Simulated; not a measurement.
# Ge2Co2Yb, HSE06: a self-consistent calculation at fixed positions

Program: an electronic-structure code (development build), plane waves with its own PAW datasets. The cell is a known structure type with other elements put in, at an estimated volume. It was generated, and needn't be a real material.

## Input

Lengths are in Å, energies in eV and positions fractional. Keys for the starting density, mixing and convergence are left out.

```yaml
crystal:
  lattice:
    - [0.0, 4.144775, 0.0]
    - [4.144775, 0.0, 0.0]
    - [2.072388, 2.072388, -4.813876]
  atoms:
    - { symbol: Ge, position: [0.375, 0.375, 0.25] }
    - { symbol: Ge, position: [0.625, 0.625, 0.75] }
    - { symbol: Co, position: [0.75, 0.25, 0.5] }
    - { symbol: Co, position: [0.25, 0.75, 0.5] }
    - { symbol: Yb, position: [0.0, 0.0, 0.0] }
kpoints:
  mp_grid: { grid: [3, 3, 2], shift: [0, 0, 0] }
magnetization:
  spin_polarized: false
scf:
  occupations: { method: fermi_dirac, width: 0.0137 }
hamiltonian:
  pseudopotentials: { kind: paw }
  xc: hse06
basis:
  ecutwfc: 420
```

## Result

The hybrid ran on the mesh above. Its free energy and density were then corrected to a 5×5×4 mesh, by adding the change that a PBE run showed between the two meshes.

- Free energy: -32634.6687 eV per cell, -6526.9337 eV per atom (its zero depends on the PAW datasets)
- Valence electrons: 86
- k-points at the start of the run: 8
- Spin: not polarised

Electrons near each atom are the smooth valence density's integral over a sphere (radii in Å: Ge 1.40, Co 1.39, Yb 1.40). The spheres may overlap, only waves up to 11 Å⁻¹ are summed, and the values aren't ionic charges.

| Atom | Electrons |
|---|---|
| Ge 1 | 13.26 |
| Ge 2 | 13.26 |
| Co 3 | 16.79 |
| Co 4 | 16.79 |
| Yb 5 | 22.30 |

Long-wave Fourier components of the smooth valence density, as its integral over the cell times exp(-iG·r), in electrons:

| h k l | d, Å | Re | Im |
|---|---|---|---|
| 0 0 1 | 4.814 | -9.82 | 0.00 |
| 0 1 0 | 3.807 | 3.22 | 0.00 |
| 0 1 1 | 3.807 | 3.22 | 0.00 |
| 1 0 0 | 3.807 | 3.22 | 0.00 |
| 1 0 1 | 3.807 | 3.22 | 0.00 |
| 1 1 1 | 2.931 | 10.3 | 0.00 |
| 1 -1 0 | 2.931 | 10.3 | 0.00 |
| 0 1 -1 | 2.538 | 27.1 | 0.00 |
| 1 0 -1 | 2.538 | 27.1 | 0.00 |
| 0 1 2 | 2.538 | 27.1 | 0.00 |
| 1 0 2 | 2.538 | 27.1 | 0.00 |
| 1 1 0 | 2.503 | 37.4 | 0.00 |
| 1 -1 1 | 2.503 | 37.4 | 0.00 |
| 1 -1 -1 | 2.503 | 37.4 | 0.00 |

This state isn't known to be the ground state.
